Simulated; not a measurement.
# NaH, PBE: a self-consistent calculation at fixed positions

Program: an electronic-structure code (development build), plane waves with its own PAW datasets. The cell matches entry 9008680 of the Crystallography Open Database, at 1.006 times its volume per atom.

## Input

Lengths are in Å, energies in eV and positions fractional. Keys for the starting density, mixing and convergence are left out.

```yaml
crystal:
  lattice:
    - [0.0, 2.444615, 2.444615]
    - [2.444615, 0.0, 2.444615]
    - [2.444615, 2.444615, 0.0]
  atoms:
    - { symbol: Na, position: [0.0, 0.0, 0.0] }
    - { symbol: H, position: [0.5, 0.5, 0.5] }
kpoints:
  mp_grid: { grid: [6, 6, 6], shift: [0.0, 0.0, 0.0] }
magnetization:
  spin_polarized: false
scf:
  occupations: { method: methfessel_paxton, width: 0.1703 }
  lower_state_search: "off"
hamiltonian:
  pseudopotentials: { kind: paw }
  xc: pbe
basis:
  ecutwfc: 420
```

## Result

- Free energy: -1502.6781 eV per cell, -751.3390 eV per atom (its zero depends on the PAW datasets)
- Energy extrapolated to zero smearing: -1502.6781 eV per cell
- Valence electrons: 10
- k-points at the start of the run: 16
- Spin: not polarised

Electrons near each atom are the smooth valence density's integral over a sphere (radii in Å: Na 1.40, H 0.66). The spheres may overlap, only waves up to 11 Å⁻¹ are summed, and the values aren't ionic charges.

| Atom | Electrons |
|---|---|
| Na 1 | 8.26 |
| H 2 | 0.62 |

Long-wave Fourier components of the smooth valence density, as its integral over the cell times exp(-iG·r), in electrons:

| h k l | d, Å | Re | Im |
|---|---|---|---|
| 0 0 1 | 2.823 | 5.72 | 0.00 |
| 0 1 0 | 2.823 | 5.72 | 0.00 |
| 1 0 0 | 2.823 | 5.72 | 0.00 |
| 1 1 1 | 2.823 | 5.72 | 0.00 |
| 0 1 1 | 2.445 | 6.72 | 0.00 |
| 1 0 1 | 2.445 | 6.72 | 0.00 |
| 1 1 0 | 2.445 | 6.72 | 0.00 |
| 0 1 -1 | 1.729 | 5.03 | 0.00 |
| 1 0 -1 | 1.729 | 5.03 | 0.00 |
| 1 1 2 | 1.729 | 5.03 | 0.00 |
| 1 -1 0 | 1.729 | 5.03 | 0.00 |
| 1 2 1 | 1.729 | 5.03 | 0.00 |
| 2 1 1 | 1.729 | 5.03 | 0.00 |
| 0 1 2 | 1.474 | 3.68 | 0.00 |

This state isn't known to be the ground state.
